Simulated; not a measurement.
# Sm3P4, r2SCAN: a self-consistent calculation at fixed positions

Program: an electronic-structure code (development build), plane waves with its own PAW datasets. The system is an isolated atom, molecule or cluster in a periodic box.

## Input

Lengths are in Å, energies in eV and positions fractional. Keys for the starting density, mixing and convergence are left out.

```yaml
crystal:
  lattice:
    - [15.986745, 0.0, 0.0]
    - [0.0, 15.986745, 0.0]
    - [0.0, 0.0, 15.986745]
  atoms:
    - { symbol: Sm, position: [0.5, 0.5, 0.5] }
    - { symbol: P, position: [0.681089235, 0.5, 0.5] }
    - { symbol: P, position: [0.5, 0.681089235, 0.5] }
    - { symbol: P, position: [0.5, 0.5, 0.318910765] }
    - { symbol: P, position: [0.5, 0.5, 0.681089235] }
    - { symbol: Sm, position: [0.318910765, 0.5, 0.318910765] }
    - { symbol: Sm, position: [0.681089235, 0.5, 0.318910765] }
kpoints:
  mp_grid: { grid: [1, 1, 1], shift: [0.0, 0.0, 0.0] }
magnetization:
  spin_polarized: false
scf:
  occupations: { method: fermi_dirac }
hamiltonian:
  pseudopotentials: { kind: paw }
  xc: r2scan
basis:
  ecutwfc: 500
```

## Result

- Free energy: -27786.4270 eV per cell, -3969.4896 eV per atom (its zero depends on the PAW datasets)
- Energy extrapolated to zero smearing: -27786.1109 eV per cell
- Valence electrons: 68
- k-points at the start of the run: 1
- Spin: not polarised

Electrons near each atom are the smooth valence density's integral over a sphere (radii in Å: Sm 1.40, P 1.39). The spheres may overlap, only waves up to 11 Å⁻¹ are summed, and the values aren't ionic charges.

| Atom | Electrons |
|---|---|
| Sm 1 | 13.62 |
| P 2 | 4.10 |
| P 3 | 3.88 |
| P 4 | 4.30 |
| P 5 | 3.90 |
| Sm 6 | 13.68 |
| Sm 7 | 13.68 |

Long-wave Fourier components of the smooth valence density, as its integral over the cell times exp(-iG·r), in electrons:

| h k l | d, Å | Re | Im |
|---|---|---|---|
| 0 0 1 | 15.987 | -42.6 | -27.3 |
| 0 1 0 | 15.987 | -63.0 | 4.66 |
| 1 0 0 | 15.987 | -45.7 | 4.69 |
| 0 1 1 | 11.304 | 38.4 | 22.2 |
| 0 1 -1 | 11.304 | 38.5 | -31.2 |
| 1 0 1 | 11.304 | 31.1 | 6.91 |
| 1 0 -1 | 11.304 | 31.3 | -16.1 |
| 1 1 0 | 11.304 | 41.4 | -8.99 |
| 1 -1 0 | 11.304 | 41.4 | -0.06 |
| 1 1 1 | 9.230 | -27.5 | -2.51 |
| 1 1 -1 | 9.230 | -27.6 | 20.0 |
| 1 -1 1 | 9.230 | -27.5 | -11.1 |
| 1 -1 -1 | 9.230 | -27.6 | 11.4 |
| 0 0 2 | 7.993 | -0.62 | 21.6 |

This state isn't known to be the ground state.
